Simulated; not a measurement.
# Pb3, LDA with spin-orbit coupling: a self-consistent calculation at fixed positions

Program: an electronic-structure code (development build), plane waves with its own PAW datasets. The cell is a crystal's, with a point defect. It was generated, and needn't be a real material.

## Input

Lengths are in Å, energies in eV and positions fractional. Keys for the starting density, mixing and convergence are left out.

```yaml
crystal:
  lattice:
    - [4.855891, -0.004374, -0.006351]
    - [-0.004374, 4.923167, 0.011687]
    - [-0.006351, 0.011687, 4.940153]
  atoms:
    - { symbol: Pb, position: [0.968637, 0.516875, 0.507739] }
    - { symbol: Pb, position: [0.532412, 0.003176, 0.535631] }
    - { symbol: Pb, position: [0.52098, 0.513354, 0.993505] }
kpoints:
  mp_grid: { grid: [4, 4, 4], shift: [0.5, 0.0, 0.0] }
magnetization:
  noncollinear: true
  spin_orbit: true
scf:
  occupations: { method: fermi_dirac }
hamiltonian:
  pseudopotentials: { kind: paw_fr }
  xc: lda
basis:
  ecutwfc: 420
```

## Result

- Free energy: -34917.0452 eV per cell, -11639.0151 eV per atom (its zero depends on the PAW datasets)
- Energy extrapolated to zero smearing: -34917.0113 eV per cell
- Valence electrons: 42
- k-points at the start of the run: 32
- Spin: spinor wavefunctions, with every site's spin moment under 0.01 μB

Electrons near each atom are the smooth valence density's integral over a sphere (radii in Å: Pb 1.40). The spheres may overlap, only waves up to 11 Å⁻¹ are summed, and the values aren't ionic charges.

| Atom | Electrons |
|---|---|
| Pb 1 | 12.00 |
| Pb 2 | 11.99 |
| Pb 3 | 11.99 |

Long-wave Fourier components of the smooth valence density, as its integral over the cell times exp(-iG·r), in electrons:

| h k l | d, Å | Re | Im |
|---|---|---|---|
| 0 0 1 | 4.940 | -10.5 | 3.35 |
| 0 1 0 | 4.923 | -10.7 | 1.82 |
| 1 0 0 | 4.856 | -10.6 | 5.65 |
| 0 1 1 | 3.495 | -8.43 | 1.12 |
| 0 1 -1 | 3.479 | -8.33 | -1.16 |
| 1 0 -1 | 3.467 | -8.14 | -0.44 |
| 1 -1 0 | 3.460 | -7.98 | -1.40 |
| 1 0 1 | 3.458 | -9.15 | -4.04 |
| 1 1 0 | 3.454 | -8.45 | -0.72 |
| 1 -1 -1 | 2.841 | 20.6 | 2.08 |
| 1 1 1 | 2.833 | 20.3 | -3.96 |
| 1 1 -1 | 2.829 | 20.7 | -0.80 |
| 1 -1 1 | 2.827 | 20.2 | -1.06 |
| 0 0 2 | 2.470 | 17.1 | -2.68 |

This state isn't known to be the ground state.
